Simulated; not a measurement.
# Pr3Ga3Sc3, a composed functional: a self-consistent calculation at fixed positions

Program: an electronic-structure code (development build), plane waves with its own PAW datasets. The cell is a known structure type with other elements put in, then strained and with its atoms displaced. It was generated, and needn't be a real material.

## Input

Lengths are in Å, energies in eV and positions fractional. Keys for the starting density, mixing and convergence are left out.

```yaml
crystal:
  lattice:
    - [3.874454, 6.700357, -0.005391]
    - [-3.868194, 6.696743, -0.00231]
    - [-0.001867, -0.002694, 4.685012]
  atoms:
    - { symbol: Pr, position: [0.433494, 0.554968, 0.00453] }
    - { symbol: Pr, position: [0.621291, 0.976642, 0.929356] }
    - { symbol: Pr, position: [0.985714, 0.422364, 0.952299] }
    - { symbol: Ga, position: [0.014944, 0.977431, 0.999814] }
    - { symbol: Ga, position: [0.418781, 0.315079, 0.480491] }
    - { symbol: Ga, position: [0.646582, 0.67457, 0.50506] }
    - { symbol: Sc, position: [0.737623, 0.241295, 0.506915] }
    - { symbol: Sc, position: [0.248667, 0.015466, 0.484621] }
    - { symbol: Sc, position: [0.971608, 0.787104, 0.497258] }
kpoints:
  mp_grid: { grid: [3, 3, 4], shift: [0.5, 0.0, 0.0] }
magnetization:
  spin_polarized: false
scf:
  occupations: { method: fermi_dirac }
  lower_state_search: standard
hamiltonian:
  pseudopotentials: { kind: paw }
  xc: { exchange: r2scan, correlation: pbesol }
basis:
  ecutwfc: 500
```

## Result

- Free energy: -38692.6981 eV per cell, -4299.1887 eV per atom (its zero depends on the PAW datasets)
- Energy extrapolated to zero smearing: -38692.1367 eV per cell
- Valence electrons: 111
- k-points at the start of the run: 19
- Spin: not polarised

Electrons near each atom are the smooth valence density's integral over a sphere (radii in Å: Pr 1.40, Ga 1.40, Sc 1.40). The spheres may overlap, only waves up to 11 Å⁻¹ are summed, and the values aren't ionic charges.

| Atom | Electrons |
|---|---|
| Pr 1 | 10.37 |
| Pr 2 | 10.43 |
| Pr 3 | 10.34 |
| Ga 4 | 12.11 |
| Ga 5 | 12.32 |
| Ga 6 | 12.12 |
| Sc 7 | 9.67 |
| Sc 8 | 9.31 |
| Sc 9 | 9.42 |

Long-wave Fourier components of the smooth valence density, as its integral over the cell times exp(-iG·r), in electrons:

| h k l | d, Å | Re | Im |
|---|---|---|---|
| 1 0 0 | 6.706 | -3.97 | 8.39 |
| 0 1 0 | 6.701 | 5.01 | 0.33 |
| 1 1 0 | 6.699 | 7.79 | 4.15 |
| 0 0 1 | 4.685 | -11.1 | 4.64 |
| 1 -1 0 | 3.871 | 18.9 | -7.44 |
| 2 1 0 | 3.870 | 5.30 | -7.09 |
| 1 2 0 | 3.867 | 13.1 | -1.58 |
| 1 0 -1 | 3.843 | 18.6 | -4.20 |
| 1 1 -1 | 3.841 | 4.33 | 3.39 |
| 0 1 1 | 3.840 | 2.38 | 3.96 |
| 0 1 -1 | 3.839 | 3.33 | 1.78 |
| 1 0 1 | 3.838 | 9.61 | -2.53 |
| 1 1 1 | 3.837 | 4.89 | -5.29 |
| 2 0 0 | 3.353 | 15.9 | -2.22 |

This state isn't known to be the ground state.
